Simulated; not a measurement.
# TmP2Ni2, PBE: a self-consistent calculation at fixed positions

Program: an electronic-structure code (development build), plane waves with its own PAW datasets. The cell is a known structure type with other elements put in, then strained and with its atoms displaced. It was generated, and needn't be a real material.

## Input

Lengths are in Å, energies in eV and positions fractional. Keys for the starting density, mixing and convergence are left out.

```yaml
crystal:
  lattice:
    - [0.092982, 3.773421, -0.035063]
    - [4.048776, 0.092982, -0.04564]
    - [2.126392, 1.975849, -4.667331]
  atoms:
    - { symbol: Tm, position: [0.901681, 0.026121, 0.971812] }
    - { symbol: P, position: [0.359472, 0.350227, 0.254021] }
    - { symbol: P, position: [0.610215, 0.55122, 0.720844] }
    - { symbol: Ni, position: [0.835823, 0.314517, 0.459102] }
    - { symbol: Ni, position: [0.225486, 0.758376, 0.514071] }
kpoints:
  mp_grid: { grid: [5, 5, 4], shift: [0.5, 0.0, 0.0] }
magnetization:
  spin_polarized: false
scf:
  occupations: { method: fermi_dirac }
  lower_state_search: "off"
hamiltonian:
  pseudopotentials: { kind: paw }
  xc: pbe
basis:
  ecutwfc: 420
```

## Result

- Free energy: -26104.4882 eV per cell, -5220.8976 eV per atom (its zero depends on the PAW datasets)
- Energy extrapolated to zero smearing: -26104.3015 eV per cell
- Valence electrons: 69
- k-points at the start of the run: 51
- Spin: not polarised

Electrons near each atom are the smooth valence density's integral over a sphere (radii in Å: Tm 1.40, P 1.39, Ni 1.38). The spheres may overlap, only waves up to 11 Å⁻¹ are summed, and the values aren't ionic charges.

| Atom | Electrons |
|---|---|
| Tm 1 | 21.09 |
| P 2 | 5.66 |
| P 3 | 5.54 |
| Ni 4 | 18.78 |
| Ni 5 | 18.32 |

Long-wave Fourier components of the smooth valence density, as its integral over the cell times exp(-iG·r), in electrons:

| h k l | d, Å | Re | Im |
|---|---|---|---|
| 0 0 1 | 4.625 | -13.0 | 0.71 |
| 0 1 1 | 3.737 | 15.3 | -0.82 |
| 0 1 0 | 3.675 | 8.27 | -2.97 |
| 1 0 1 | 3.513 | 3.98 | 12.3 |
| 1 0 0 | 3.470 | 20.4 | 7.72 |
| 1 1 1 | 2.825 | -8.49 | 18.8 |
| 1 -1 0 | 2.695 | -12.4 | 8.89 |
| 0 1 2 | 2.479 | 19.6 | 3.25 |
| 1 1 2 | 2.443 | 32.0 | 3.48 |
| 0 1 -1 | 2.426 | 22.0 | -6.84 |
| 1 0 2 | 2.408 | 9.24 | 11.7 |
| 1 1 0 | 2.380 | 31.2 | -2.52 |
| 1 0 -1 | 2.366 | 2.14 | 9.03 |
| 1 -1 -1 | 2.331 | 32.6 | 6.59 |

This state isn't known to be the ground state.
